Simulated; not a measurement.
# CrMg7S8, PBE +U: a self-consistent calculation at fixed positions

Program: an electronic-structure code (development build), plane waves with its own PAW datasets. The cell is a crystal's, with a point defect. It was generated, and needn't be a real material.

## Input

Lengths are in Å, energies in eV and positions fractional. Keys for the starting density, mixing and convergence are left out.

```yaml
crystal:
  lattice:
    - [0.0, 5.19616713, 5.19616713]
    - [5.19616713, 0.0, 5.19616713]
    - [5.19616713, 5.19616713, 0.0]
  atoms:
    - { symbol: Cr, position: [0.0, 0.0, 0.0] }
    - { symbol: Mg, position: [0.0, 0.0, 0.5] }
    - { symbol: Mg, position: [0.0, 0.5, 0.0] }
    - { symbol: Mg, position: [0.0, 0.5, 0.5] }
    - { symbol: Mg, position: [0.5, 0.0, 0.0] }
    - { symbol: Mg, position: [0.5, 0.0, 0.5] }
    - { symbol: Mg, position: [0.5, 0.5, 0.0] }
    - { symbol: Mg, position: [0.5, 0.5, 0.5] }
    - { symbol: S, position: [0.25, 0.25, 0.25] }
    - { symbol: S, position: [0.25, 0.25, 0.75] }
    - { symbol: S, position: [0.25, 0.75, 0.25] }
    - { symbol: S, position: [0.25, 0.75, 0.75] }
    - { symbol: S, position: [0.75, 0.25, 0.25] }
    - { symbol: S, position: [0.75, 0.25, 0.75] }
    - { symbol: S, position: [0.75, 0.75, 0.25] }
    - { symbol: S, position: [0.75, 0.75, 0.75] }
kpoints:
  mp_grid: { grid: [3, 3, 3], shift: [0.0, 0.0, 0.0] }
magnetization:
  spin_polarized: true
  initial_magnetization: 2.0
scf:
  occupations: { method: fermi_dirac, width: 0.0105 }
hamiltonian:
  pseudopotentials: { kind: paw }
  xc: pbe
  hubbard:
    projectors: all-electron-ortho-atomic
    sites: [{ species: Cr, l: d, u_eff: 5.38 }]
basis:
  ecutwfc: 420
total_charge: 2
```

## Result

- Free energy: -24093.4650 eV per cell, -1505.8416 eV per atom (its zero depends on the PAW datasets)
- Energy extrapolated to zero smearing: -24093.4631 eV per cell
- Valence electrons: 130
- k-points at the start of the run: 14 (the crystal's symmetry wasn't imposed)
- Spin: collinear
- Total spin moment of the cell: about 2.6 μB

Electrons near each atom are the smooth valence density's integral over a sphere (radii in Å: Cr 1.40, Mg 1.40, S 1.32). The spheres may overlap, only waves up to 11 Å⁻¹ are summed, and the values aren't ionic charges. The spin moments are the program's own, from other spheres that don't overlap.

| Atom | Electrons | Spin moment, μB |
|---|---|---|
| Cr 1 | 12.75 | 3.43 |
| Mg 2 | 8.91 | 0.00 |
| Mg 3 | 8.91 | 0.00 |
| Mg 4 | 8.91 | 0.00 |
| Mg 5 | 8.91 | 0.00 |
| Mg 6 | 8.91 | 0.00 |
| Mg 7 | 8.91 | 0.00 |
| Mg 8 | 8.87 | -0.03 |
| S 9 | 5.38 | -0.05 |
| S 10 | 5.36 | -0.14 |
| S 11 | 5.36 | -0.14 |
| S 12 | 5.36 | -0.14 |
| S 13 | 5.36 | -0.14 |
| S 14 | 5.36 | -0.14 |
| S 15 | 5.36 | -0.14 |
| S 16 | 5.38 | -0.05 |

Eigenvalues of the Hubbard occupation matrices (spin up; spin down):

- Cr 1 3d: 0.58 0.58 0.99 0.99 0.99; 0.03 0.03 0.03 0.13 0.13

Long-wave Fourier components of the smooth valence density, as its integral over the cell times exp(-iG·r), in electrons:

| h k l | d, Å | Re | Im |
|---|---|---|---|
| 0 0 1 | 6.000 | 3.49 | 0.00 |
| 0 1 0 | 6.000 | 3.49 | 0.00 |
| 1 0 0 | 6.000 | 3.49 | 0.00 |
| 1 1 1 | 6.000 | 3.49 | 0.00 |
| 0 1 1 | 5.196 | 3.15 | 0.00 |
| 1 0 1 | 5.196 | 3.15 | 0.00 |
| 1 1 0 | 5.196 | 3.15 | 0.00 |
| 0 1 -1 | 3.674 | 2.69 | 0.00 |
| 1 0 -1 | 3.674 | 2.69 | 0.00 |
| 1 1 2 | 3.674 | 2.69 | 0.00 |
| 1 2 1 | 3.674 | 2.69 | 0.00 |
| 1 -1 0 | 3.674 | 2.69 | 0.00 |
| 2 1 1 | 3.674 | 2.69 | 0.00 |
| 0 1 2 | 3.133 | 2.36 | 0.00 |

This state isn't known to be the ground state.
